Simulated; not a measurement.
# PrCd2Ga2, PBE: a self-consistent calculation at fixed positions

Program: an electronic-structure code (development build), plane waves with its own PAW datasets. The cell is a known structure type with other elements put in, then strained and with its atoms displaced. It was generated, and needn't be a real material.

## Input

Lengths are in Å, energies in eV and positions fractional. Keys for the starting density, mixing and convergence are left out.

```yaml
crystal:
  lattice:
    - [0.131709, 4.451632, 0.100345]
    - [4.321315, 0.131709, -0.022926]
    - [2.256589, 2.160024, -5.907779]
  atoms:
    - { symbol: Pr, position: [0.995402, 0.013674, 0.004947] }
    - { symbol: Cd, position: [0.759744, 0.252181, 0.511193] }
    - { symbol: Cd, position: [0.227836, 0.758876, 0.512137] }
    - { symbol: Ga, position: [0.406478, 0.374078, 0.240144] }
    - { symbol: Ga, position: [0.637475, 0.585337, 0.758343] }
kpoints:
  mp_grid: { grid: [4, 5, 3], shift: [0.0, 0.0, 0.0] }
magnetization:
  spin_polarized: false
scf:
  occupations: { method: tetrahedron }
  lower_state_search: "off"
hamiltonian:
  pseudopotentials: { kind: paw }
  xc: pbe
basis:
  ecutwfc: 420
```

## Result

- Free energy: -31009.8553 eV per cell, -6201.9711 eV per atom (its zero depends on the PAW datasets)
- Valence electrons: 79
- k-points at the start of the run: 31
- Spin: not polarised

Electrons near each atom are the smooth valence density's integral over a sphere (radii in Å: Pr 1.40, Cd 1.40, Ga 1.40). The spheres may overlap, only waves up to 11 Å⁻¹ are summed, and the values aren't ionic charges.

| Atom | Electrons |
|---|---|
| Pr 1 | 10.31 |
| Cd 2 | 18.92 |
| Cd 3 | 18.92 |
| Ga 4 | 12.03 |
| Ga 5 | 12.13 |

Long-wave Fourier components of the smooth valence density, as its integral over the cell times exp(-iG·r), in electrons:

| h k l | d, Å | Re | Im |
|---|---|---|---|
| 0 0 1 | 5.942 | -24.1 | 2.30 |
| 1 0 0 | 4.224 | -4.43 | 2.57 |
| 1 0 1 | 4.101 | -9.91 | 2.08 |
| 0 1 1 | 4.072 | -6.69 | -2.69 |
| 0 1 0 | 4.040 | -7.92 | -2.81 |
| 1 1 1 | 3.193 | -3.26 | 1.30 |
| 1 0 -1 | 3.025 | 14.1 | -1.58 |
| 1 -1 0 | 3.006 | -3.77 | -6.11 |
| 0 0 2 | 2.971 | 13.9 | -4.42 |
| 0 1 2 | 2.936 | 18.7 | 0.82 |
| 0 1 -1 | 2.900 | 14.9 | 0.93 |
| 1 0 2 | 2.892 | 19.5 | -1.96 |
| 1 1 0 | 2.840 | 34.1 | -0.23 |
| 1 1 2 | 2.786 | 28.9 | -4.19 |

This state isn't known to be the ground state.
